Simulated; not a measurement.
# Cu2O2, PBE: a self-consistent calculation at fixed positions

Program: an electronic-structure code (development build), plane waves with its own PAW datasets. The cell is a known structure type with other elements put in, at an estimated volume. It was generated, and needn't be a real material.

## Input

Lengths are in Å, energies in eV and positions fractional. Keys for the starting density, mixing and convergence are left out.

```yaml
crystal:
  lattice:
    - [4.26470876, 2.13235438, 2.13235438]
    - [2.13235438, 4.26470876, 2.13235438]
    - [2.13235438, 2.13235438, 4.26470876]
  atoms:
    - { symbol: Cu, position: [0.0, 0.0, 0.0], spin: 1.0 }
    - { symbol: Cu, position: [0.5, 0.5, 0.5], spin: 1.0 }
    - { symbol: O, position: [0.25, 0.25, 0.25] }
    - { symbol: O, position: [0.75, 0.75, 0.75] }
kpoints:
  mp_grid: { grid: [7, 7, 7], shift: [0.5, 0.5, 0.5] }
magnetization:
  spin_polarized: true
scf:
  occupations: { method: fermi_dirac }
hamiltonian:
  pseudopotentials: { kind: paw }
  xc: pbe
basis:
  ecutwfc: 420
```

## Result

- Free energy: -14381.8845 eV per cell, -3595.4711 eV per atom (its zero depends on the PAW datasets)
- Energy extrapolated to zero smearing: -14381.8283 eV per cell
- Valence electrons: 50
- k-points at the start of the run: 44
- Spin: collinear, with every site's spin moment under 0.01 μB

Electrons near each atom are the smooth valence density's integral over a sphere (radii in Å: Cu 1.40, O 0.95). The spheres may overlap, only waves up to 11 Å⁻¹ are summed, and the values aren't ionic charges.

| Atom | Electrons |
|---|---|
| Cu 1 | 18.51 |
| Cu 2 | 18.51 |
| O 3 | 5.59 |
| O 4 | 5.59 |

Long-wave Fourier components of the smooth valence density, as its integral over the cell times exp(-iG·r), in electrons:

| h k l | d, Å | Re | Im |
|---|---|---|---|
| 2 2 2 | 2.462 | 18.6 | 0.00 |
| 0 1 1 | 2.462 | 18.6 | 0.00 |
| 1 0 1 | 2.462 | 18.6 | 0.00 |
| 1 1 0 | 2.462 | 18.6 | 0.00 |
| 1 2 1 | 2.132 | 30.4 | 0.00 |
| 2 1 1 | 2.132 | 30.4 | 0.00 |
| 1 1 2 | 2.132 | 30.4 | 0.00 |
| 3 3 2 | 1.508 | 21.0 | 0.00 |
| 1 0 -1 | 1.508 | 21.0 | 0.00 |
| 1 -1 0 | 1.508 | 21.0 | 0.00 |
| 2 3 3 | 1.508 | 21.0 | 0.00 |
| 3 2 3 | 1.508 | 21.0 | 0.00 |
| 0 1 -1 | 1.508 | 21.0 | 0.00 |
| 3 4 3 | 1.286 | 11.7 | 0.00 |

This state isn't known to be the ground state.
